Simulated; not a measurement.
# N2Nb2MoCr, r2SCAN: a self-consistent calculation at fixed positions

Program: an electronic-structure code (development build), plane waves with its own PAW datasets. The cell is a crystal's, with a point defect. It was generated, and needn't be a real material.

## Input

Lengths are in Å, energies in eV and positions fractional. Keys for the starting density, mixing and convergence are left out.

```yaml
crystal:
  lattice:
    - [3.124883, -0.00762, 0.040188]
    - [-0.00762, 2.978297, -0.049901]
    - [0.097803, -0.121442, 7.459694]
  atoms:
    - { symbol: "N", position: [0.999361, 0.531023, 0.338765] }
    - { symbol: "N", position: [0.485638, 0.977255, 0.663749] }
    - { symbol: Nb, position: [0.985079, 0.510738, 0.661303] }
    - { symbol: Nb, position: [0.456194, 0.014177, 0.338627] }
    - { symbol: Mo, position: [0.015403, 0.466278, 0.092738] }
    - { symbol: Cr, position: [0.489901, 0.036193, 0.925644] }
kpoints:
  mp_grid: { grid: [6, 6, 3], shift: [0.5, 0.5, 0.0] }
magnetization:
  spin_polarized: false
scf:
  occupations: { method: fermi_dirac }
  lower_state_search: "off"
hamiltonian:
  pseudopotentials: { kind: paw }
  xc: r2scan
basis:
  ecutwfc: 500
```

## Result

- Free energy: -18250.4197 eV per cell, -3041.7366 eV per atom (its zero depends on the PAW datasets)
- Energy extrapolated to zero smearing: -18250.3782 eV per cell
- Valence electrons: 64
- k-points at the start of the run: 54
- Spin: not polarised

Electrons near each atom are the smooth valence density's integral over a sphere (radii in Å: N 1.02, Nb 1.40, Mo 1.40, Cr 1.40). The spheres may overlap, only waves up to 11 Å⁻¹ are summed, and the values aren't ionic charges.

| Atom | Electrons |
|---|---|
| N 1 | 5.35 |
| N 2 | 5.15 |
| Nb 3 | 11.66 |
| Nb 4 | 11.87 |
| Mo 5 | 13.54 |
| Cr 6 | 14.18 |

Long-wave Fourier components of the smooth valence density, as its integral over the cell times exp(-iG·r), in electrons:

| h k l | d, Å | Re | Im |
|---|---|---|---|
| 0 0 1 | 7.455 | 5.14 | -1.04 |
| 0 0 2 | 3.727 | -0.81 | 0.00 |
| 1 0 0 | 3.124 | -1.42 | -3.01 |
| 0 1 0 | 2.977 | 1.68 | -2.75 |
| 1 0 1 | 2.908 | -4.10 | -3.32 |
| 1 0 -1 | 2.855 | -0.27 | 2.59 |
| 0 1 -1 | 2.797 | 2.60 | -6.15 |
| 0 1 1 | 2.734 | 1.39 | -0.97 |
| 0 0 3 | 2.485 | 16.6 | 1.83 |
| 1 0 2 | 2.425 | -1.06 | -15.9 |
| 0 1 -2 | 2.365 | 1.36 | -17.2 |
| 1 0 -2 | 2.364 | -3.68 | 15.3 |
| 0 1 2 | 2.290 | 3.04 | 12.8 |
| 1 -1 0 | 2.160 | -24.4 | -3.11 |

This state isn't known to be the ground state.
